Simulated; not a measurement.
# Pu2Cl6, a composed functional: a self-consistent calculation at fixed positions

Program: an electronic-structure code (development build), plane waves with its own PAW datasets. The cell matches entry 1536863 of the Crystallography Open Database, at 1.005 times its volume per atom.

## Input

Lengths are in Å, energies in eV and positions fractional. Keys for the starting density, mixing and convergence are left out.

```yaml
crystal:
  lattice:
    - [7.393076, 0.0, 0.0]
    - [-3.696538, 6.402594, 0.0]
    - [0.0, 0.0, 4.245509]
  atoms:
    - { symbol: Pu, position: [0.3333, 0.6667, 0.25] }
    - { symbol: Pu, position: [0.6666, 0.3333, 0.75] }
    - { symbol: Cl, position: [0.375, 0.292, 0.25] }
    - { symbol: Cl, position: [0.083, 0.375, 0.75] }
    - { symbol: Cl, position: [0.708, 0.083, 0.25] }
    - { symbol: Cl, position: [0.625, 0.708, 0.75] }
    - { symbol: Cl, position: [0.917, 0.625, 0.25] }
    - { symbol: Cl, position: [0.292, 0.917, 0.75] }
kpoints:
  mp_grid: { grid: [3, 3, 4], shift: [0.0, 0.0, 0.0] }
magnetization:
  spin_polarized: false
scf:
  occupations: { method: fermi_dirac, width: 0.011 }
hamiltonian:
  pseudopotentials: { kind: paw }
  xc: { exchange: r2scan, correlation: pbesol }
basis:
  ecutwfc: 500
```

## Result

- Free energy: -36722.6979 eV per cell, -4590.3372 eV per atom (its zero depends on the PAW datasets)
- Energy extrapolated to zero smearing: -36722.6866 eV per cell
- Valence electrons: 74
- k-points at the start of the run: 19 (the crystal's symmetry wasn't imposed)
- Spin: not polarised

Electrons near each atom are the smooth valence density's integral over a sphere (radii in Å: Pu 1.40, Cl 1.28). The spheres may overlap, only waves up to 11 Å⁻¹ are summed, and the values aren't ionic charges.

| Atom | Electrons |
|---|---|
| Pu 1 | 13.00 |
| Pu 2 | 13.00 |
| Cl 3 | 6.28 |
| Cl 4 | 6.28 |
| Cl 5 | 6.28 |
| Cl 6 | 6.28 |
| Cl 7 | 6.28 |
| Cl 8 | 6.28 |

Long-wave Fourier components of the smooth valence density, as the integral over the cell of the density times exp(-iG·r), in electrons:

| h k l | d, Å | Re | Im |
|---|---|---|---|
| 0 1 0 | 6.403 | -14.1 | 0.00 |
| 1 0 0 | 6.403 | -14.1 | 0.00 |
| 1 -1 0 | 6.403 | -14.1 | 0.00 |
| 1 1 0 | 3.696 | 7.74 | 0.01 |
| 1 -2 0 | 3.696 | 7.75 | 0.01 |
| 2 -1 0 | 3.696 | 7.74 | 0.01 |
| 0 1 1 | 3.538 | 8.81 | 0.00 |
| 0 1 -1 | 3.538 | -8.77 | 0.00 |
| 1 0 1 | 3.538 | -8.80 | 0.00 |
| 1 0 -1 | 3.538 | 8.79 | 0.00 |
| 1 -1 1 | 3.538 | 8.78 | 0.00 |
| 1 -1 -1 | 3.538 | -8.81 | 0.00 |
| 0 2 0 | 3.201 | -10.6 | 0.00 |
| 2 0 0 | 3.201 | -10.6 | -0.01 |

This state isn't known to be the ground state.
